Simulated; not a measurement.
# I4S4Au4Hg4, a composed functional: a self-consistent calculation at fixed positions

Program: an electronic-structure code (development build), plane waves with its own PAW datasets. The cell is a known structure type with other elements put in, then strained and with its atoms displaced. It was generated, and needn't be a real material.

## Input

Lengths are in Å, energies in eV and positions fractional. Keys for the starting density, mixing and convergence are left out.

```yaml
crystal:
  lattice:
    - [6.809569, 0.033023, -0.024083]
    - [0.03609, 7.387338, -0.031431]
    - [-0.028851, -0.034453, 8.107332]
  atoms:
    - { symbol: I, position: [0.004077, 0.368022, 0.658727] }
    - { symbol: I, position: [0.500806, 0.625614, 0.133345] }
    - { symbol: I, position: [0.515134, 0.094059, 0.35447] }
    - { symbol: I, position: [0.001322, 0.872145, 0.851642] }
    - { symbol: S, position: [0.984189, 0.3753, 0.134596] }
    - { symbol: S, position: [0.513433, 0.647049, 0.6606] }
    - { symbol: S, position: [0.486041, 0.135065, 0.855281] }
    - { symbol: S, position: [0.012832, 0.862995, 0.356652] }
    - { symbol: Au, position: [0.911017, 0.155819, 0.415916] }
    - { symbol: Au, position: [0.591072, 0.828156, 0.904392] }
    - { symbol: Au, position: [0.386223, 0.332979, 0.586561] }
    - { symbol: Au, position: [0.114298, 0.681935, 0.086488] }
    - { symbol: Hg, position: [0.218865, 0.247661, 0.013832] }
    - { symbol: Hg, position: [0.2301, 0.749613, 0.515305] }
    - { symbol: Hg, position: [0.760073, 0.280412, 0.99301] }
    - { symbol: Hg, position: [0.766118, 0.716298, 0.472579] }
kpoints:
  mp_grid: { grid: [3, 3, 3], shift: [0.0, 0.0, 0.0] }
magnetization:
  spin_polarized: false
scf:
  occupations: { method: fermi_dirac, width: 0.0189 }
  lower_state_search: "off"
hamiltonian:
  pseudopotentials: { kind: paw }
  xc: { exchange: { rpw86: 0.48, rpbe: 0.52 }, correlation: vwn5 }
basis:
  ecutwfc: 420
```

## Result

- Free energy: -143098.6492 eV per cell, -8943.6656 eV per atom (its zero depends on the PAW datasets)
- Energy extrapolated to zero smearing: -143098.6492 eV per cell
- Valence electrons: 248
- k-points at the start of the run: 14
- Spin: not polarised

Electrons near each atom are the smooth valence density's integral over a sphere (radii in Å: I 1.40, S 1.32, Au 1.40, Hg 1.40). The spheres may overlap, only waves up to 11 Å⁻¹ are summed, and the values aren't ionic charges.

| Atom | Electrons |
|---|---|
| I 1 | 15.25 |
| I 2 | 15.29 |
| I 3 | 15.19 |
| I 4 | 15.27 |
| S 5 | 6.24 |
| S 6 | 5.56 |
| S 7 | 5.52 |
| S 8 | 5.96 |
| Au 9 | 17.97 |
| Au 10 | 18.06 |
| Au 11 | 17.87 |
| Au 12 | 18.01 |
| Hg 13 | 18.93 |
| Hg 14 | 18.89 |
| Hg 15 | 18.98 |
| Hg 16 | 18.79 |

Long-wave Fourier components of the smooth valence density, as its integral over the cell times exp(-iG·r), in electrons:

| h k l | d, Å | Re | Im |
|---|---|---|---|
| 0 0 1 | 8.107 | 2.00 | 1.15 |
| 0 1 0 | 7.387 | -2.76 | 4.15 |
| 1 0 0 | 6.809 | 8.72 | -2.73 |
| 0 1 -1 | 5.483 | -5.48 | -1.47 |
| 0 1 1 | 5.437 | -1.01 | -6.25 |
| 1 0 -1 | 5.232 | -5.06 | -3.18 |
| 1 0 1 | 5.196 | 1.35 | 2.54 |
| 1 1 0 | 5.031 | 0.43 | 7.02 |
| 1 -1 0 | 4.983 | -0.91 | 16.0 |
| 1 1 -1 | 4.296 | -1.41 | 2.18 |
| 1 1 1 | 4.254 | 0.28 | -20.8 |
| 1 -1 1 | 4.246 | -7.03 | 16.5 |
| 1 -1 -1 | 4.244 | -4.71 | -6.87 |
| 0 0 2 | 4.053 | 67.7 | 1.79 |

This state isn't known to be the ground state.
